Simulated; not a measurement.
# Ti2Sm2Si2, a composed functional: a self-consistent calculation at fixed positions

Program: an electronic-structure code (development build), plane waves with its own PAW datasets. The cell is a known structure type with other elements put in, then strained and with its atoms displaced. It was generated, and needn't be a real material.

## Input

Lengths are in Å, energies in eV and positions fractional. Keys for the starting density, mixing and convergence are left out.

```yaml
crystal:
  lattice:
    - [4.167949, 0.051183, -0.024541]
    - [0.051183, 4.087473, -0.000695]
    - [-0.04634, -0.001312, 7.507189]
  atoms:
    - { symbol: Ti, position: [0.734941, 0.172613, 0.999511] }
    - { symbol: Ti, position: [0.294059, 0.713955, 0.013509] }
    - { symbol: Sm, position: [0.207781, 0.26163, 0.650466] }
    - { symbol: Sm, position: [0.773251, 0.714161, 0.329977] }
    - { symbol: Si, position: [0.232661, 0.216916, 0.263349] }
    - { symbol: Si, position: [0.757032, 0.768372, 0.731064] }
kpoints:
  mp_grid: { grid: [4, 5, 3], shift: [0.0, 0.5, 0.0] }
magnetization:
  spin_polarized: false
scf:
  occupations: { method: gaussian, width: 0.0595 }
  lower_state_search: standard
hamiltonian:
  pseudopotentials: { kind: paw }
  xc: { exchange: r2scan, correlation: pbe }
basis:
  ecutwfc: 500
```

## Result

- Free energy: -22793.0221 eV per cell, -3798.8370 eV per atom (its zero depends on the PAW datasets)
- Energy extrapolated to zero smearing: -22793.0122 eV per cell
- Valence electrons: 64
- k-points at the start of the run: 31
- Spin: not polarised

Electrons near each atom are the smooth valence density's integral over a sphere (radii in Å: Ti 1.40, Sm 1.40, Si 1.40). The spheres may overlap, only waves up to 11 Å⁻¹ are summed, and the values aren't ionic charges.

| Atom | Electrons |
|---|---|
| Ti 1 | 10.79 |
| Ti 2 | 10.77 |
| Sm 3 | 13.77 |
| Sm 4 | 13.81 |
| Si 5 | 3.49 |
| Si 6 | 3.44 |

Long-wave Fourier components of the smooth valence density, as its integral over the cell times exp(-iG·r), in electrons:

| h k l | d, Å | Re | Im |
|---|---|---|---|
| 0 0 1 | 7.507 | 6.01 | -1.85 |
| 1 0 0 | 4.167 | 1.60 | 0.62 |
| 0 1 0 | 4.087 | -0.34 | 0.63 |
| 0 0 2 | 3.753 | 4.17 | -2.66 |
| 1 0 -1 | 3.662 | -18.2 | 0.25 |
| 1 0 1 | 3.625 | 7.24 | 2.12 |
| 0 1 -1 | 3.589 | -10.7 | 0.41 |
| 0 1 1 | 3.589 | 17.7 | 3.26 |
| 1 1 0 | 2.954 | -6.01 | 1.09 |
| 1 -1 0 | 2.882 | 5.07 | 5.76 |
| 1 0 -2 | 2.806 | 10.9 | -0.78 |
| 1 0 2 | 2.772 | -18.6 | -2.19 |
| 0 1 -2 | 2.764 | 15.0 | -0.50 |
| 0 1 2 | 2.764 | -9.91 | -1.73 |

This state isn't known to be the ground state.
